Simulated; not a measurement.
# Nd2Cu2Ga6, a composed functional: a self-consistent calculation at fixed positions

Program: an electronic-structure code (development build), plane waves with its own PAW datasets. The cell is strained, with displaced atoms. It was generated, and needn't be a real material.

## Input

Lengths are in Å, energies in eV and positions fractional. Keys for the starting density, mixing and convergence are left out.

```yaml
crystal:
  lattice:
    - [-0.028735, 8.500591, 0.021722]
    - [4.213233, -0.014367, 0.026261]
    - [2.066824, 2.104478, -5.165149]
  atoms:
    - { symbol: Nd, position: [0.292211, 0.567127, 0.86285] }
    - { symbol: Nd, position: [0.789916, 0.603301, 0.845864] }
    - { symbol: Cu, position: [0.093013, 0.107893, 0.646239] }
    - { symbol: Cu, position: [0.57593, 0.208143, 0.603658] }
    - { symbol: Ga, position: [0.428948, 0.957886, 0.100974] }
    - { symbol: Ga, position: [0.973707, 0.925695, 0.110516] }
    - { symbol: Ga, position: [0.435094, 0.309901, 0.31206] }
    - { symbol: Ga, position: [0.908472, 0.241344, 0.385732] }
    - { symbol: Ga, position: [0.178362, 0.831779, 0.384961] }
    - { symbol: Ga, position: [0.696508, 0.802667, 0.405572] }
kpoints:
  mp_grid: { grid: [3, 5, 4], shift: [0.0, 0.5, 0.0] }
magnetization:
  spin_polarized: false
scf:
  occupations: { method: cold, width: 0.1278 }
  lower_state_search: standard
hamiltonian:
  pseudopotentials: { kind: paw }
  xc: { exchange: r2scan, correlation: pbe }
basis:
  ecutwfc: 500
```

## Result

- Free energy: -50684.0932 eV per cell, -5068.4093 eV per atom (its zero depends on the PAW datasets)
- Energy extrapolated to zero smearing: -50684.0597 eV per cell
- Valence electrons: 144
- k-points at the start of the run: 31
- Spin: not polarised

Electrons near each atom are the smooth valence density's integral over a sphere (radii in Å: Nd 1.40, Cu 1.40, Ga 1.40). The spheres may overlap, only waves up to 11 Å⁻¹ are summed, and the values aren't ionic charges.

| Atom | Electrons |
|---|---|
| Nd 1 | 11.51 |
| Nd 2 | 11.50 |
| Cu 3 | 18.81 |
| Cu 4 | 18.77 |
| Ga 5 | 12.62 |
| Ga 6 | 12.37 |
| Ga 7 | 12.29 |
| Ga 8 | 12.28 |
| Ga 9 | 12.49 |
| Ga 10 | 12.35 |

Long-wave Fourier components of the smooth valence density, as its integral over the cell times exp(-iG·r), in electrons:

| h k l | d, Å | Re | Im |
|---|---|---|---|
| 1 0 0 | 7.880 | 0.17 | -2.57 |
| 1 0 1 | 5.349 | -0.83 | -4.79 |
| 0 0 1 | 5.183 | -24.3 | -4.79 |
| 2 0 0 | 3.940 | 13.8 | -5.65 |
| 2 0 1 | 3.925 | 22.3 | 23.4 |
| 0 1 0 | 3.920 | 26.6 | -10.7 |
| 0 1 1 | 3.886 | 0.53 | 13.2 |
| 1 0 -1 | 3.735 | 0.17 | -10.2 |
| 1 -1 0 | 3.729 | 11.1 | -15.1 |
| 1 1 1 | 3.695 | -3.88 | -0.59 |
| 1 1 0 | 3.325 | 12.6 | 2.11 |
| 1 -1 -1 | 3.307 | -2.08 | -0.65 |
| 2 -1 0 | 3.002 | 22.4 | 16.6 |
| 2 1 1 | 2.982 | 24.2 | 18.3 |

This state isn't known to be the ground state.
